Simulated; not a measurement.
# Ca2, a composed functional: a self-consistent calculation at fixed positions

Program: an electronic-structure code (development build), plane waves with its own PAW datasets. The cell matches entry 9012730 of the Crystallography Open Database, at 1.029 times its volume per atom.

## Input

Lengths are in Å, energies in eV and positions fractional. Keys for the starting density, mixing and convergence are left out.

```yaml
crystal:
  lattice:
    - [4.03863081, 0.0, 0.0]
    - [-2.0193154, 3.49755525, 0.0]
    - [0.0, 0.0, 6.56277507]
  atoms:
    - { symbol: Ca, position: [0.33333, 0.66667, 0.25] }
    - { symbol: Ca, position: [0.66666, 0.33333, 0.75] }
kpoints:
  mp_grid: { grid: [5, 5, 3], shift: [0.0, 0.0, 0.0] }
magnetization:
  spin_polarized: false
scf:
  occupations: { method: cold, width: 0.03 }
  lower_state_search: "off"
hamiltonian:
  pseudopotentials: { kind: paw }
  xc: { exchange: b88, correlation: lda }
basis:
  ecutwfc: 420
```

## Result

- Free energy: -3685.6611 eV per cell, -1842.8306 eV per atom (its zero depends on the PAW datasets)
- Energy extrapolated to zero smearing: -3685.6611 eV per cell
- Valence electrons: 20
- k-points at the start of the run: 10
- Spin: not polarised

Electrons near each atom are the smooth valence density's integral over a sphere (radii in Å: Ca 1.40). The spheres may overlap, only waves up to 11 Å⁻¹ are summed, and the values aren't ionic charges.

| Atom | Electrons |
|---|---|
| Ca 1 | 8.33 |
| Ca 2 | 8.33 |

Long-wave Fourier components of the smooth valence density, as its integral over the cell times exp(-iG·r), in electrons:

| h k l | d, Å | Re | Im |
|---|---|---|---|
| 0 1 0 | 3.498 | -6.16 | 0.00 |
| 1 0 0 | 3.498 | -6.16 | 0.00 |
| 1 -1 0 | 3.498 | -6.16 | 0.00 |
| 0 0 2 | 3.281 | -11.8 | 0.00 |
| 0 1 1 | 3.087 | 9.84 | 0.00 |
| 0 1 -1 | 3.087 | -9.84 | 0.00 |
| 1 0 1 | 3.087 | -9.84 | 0.00 |
| 1 0 -1 | 3.087 | 9.84 | 0.00 |
| 1 -1 1 | 3.087 | 9.84 | 0.00 |
| 1 -1 -1 | 3.087 | -9.84 | 0.00 |
| 0 1 2 | 2.393 | 4.57 | 0.00 |
| 0 1 -2 | 2.393 | 4.57 | 0.00 |
| 1 0 2 | 2.393 | 4.57 | 0.00 |
| 1 0 -2 | 2.393 | 4.57 | 0.00 |

This state isn't known to be the ground state.
